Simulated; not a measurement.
# Ni2Te2, a composed functional: a self-consistent calculation at fixed positions

Program: an electronic-structure code (development build), plane waves with its own PAW datasets. The cell is a known structure type with other elements put in, at an estimated volume. It was generated, and needn't be a real material.

## Input

Lengths are in Å, energies in eV and positions fractional. Keys for the starting density, mixing and convergence are left out.

```yaml
crystal:
  lattice:
    - [3.81663303, 0.0, 0.0]
    - [-1.90831651, 3.30530519, 0.0]
    - [0.0, 0.0, 6.41650939]
  atoms:
    - { symbol: Ni, position: [0.3333, 0.6667, 0.25] }
    - { symbol: Ni, position: [0.6666, 0.3333, 0.75] }
    - { symbol: Te, position: [0.0, 0.0, 0.0] }
    - { symbol: Te, position: [0.0, 0.0, 0.5] }
kpoints:
  mp_grid: { grid: [5, 5, 3], shift: [0.0, 0.0, 0.0] }
magnetization:
  spin_polarized: false
scf:
  occupations: { method: fermi_dirac }
  lower_state_search: "off"
hamiltonian:
  pseudopotentials: { kind: paw }
  xc:
    exchange: { pbe: { weight: 1.0, kappa: 0.974, mu: 0.2519 } }
    correlation: lda
basis:
  ecutwfc: 420
```

## Result

- Free energy: -25912.6873 eV per cell, -6478.1718 eV per atom (its zero depends on the PAW datasets)
- Energy extrapolated to zero smearing: -25912.6487 eV per cell
- Valence electrons: 68
- k-points at the start of the run: 18
- Spin: not polarised

Electrons near each atom are the smooth valence density's integral over a sphere (radii in Å: Ni 1.38, Te 1.40). The spheres may overlap, only waves up to 11 Å⁻¹ are summed, and the values aren't ionic charges.

| Atom | Electrons |
|---|---|
| Ni 1 | 17.53 |
| Ni 2 | 17.53 |
| Te 3 | 14.16 |
| Te 4 | 14.16 |

Long-wave Fourier components of the smooth valence density, as its integral over the cell times exp(-iG·r), in electrons:

| h k l | d, Å | Re | Im |
|---|---|---|---|
| 0 1 0 | 3.305 | 6.03 | 0.00 |
| 1 0 0 | 3.305 | 6.03 | 0.00 |
| 1 -1 0 | 3.305 | 6.03 | 0.00 |
| 0 0 2 | 3.208 | -8.25 | 0.00 |
| 0 1 1 | 2.938 | 23.4 | 0.00 |
| 0 1 -1 | 2.938 | -23.4 | 0.00 |
| 1 0 1 | 2.938 | -23.4 | -0.01 |
| 1 0 -1 | 2.938 | 23.4 | 0.01 |
| 1 -1 1 | 2.938 | 23.4 | 0.01 |
| 1 -1 -1 | 2.938 | -23.4 | -0.01 |
| 0 1 2 | 2.302 | 26.1 | 0.00 |
| 0 1 -2 | 2.302 | 26.1 | 0.00 |
| 1 0 2 | 2.302 | 26.1 | 0.00 |
| 1 0 -2 | 2.302 | 26.1 | 0.00 |

This state isn't known to be the ground state.
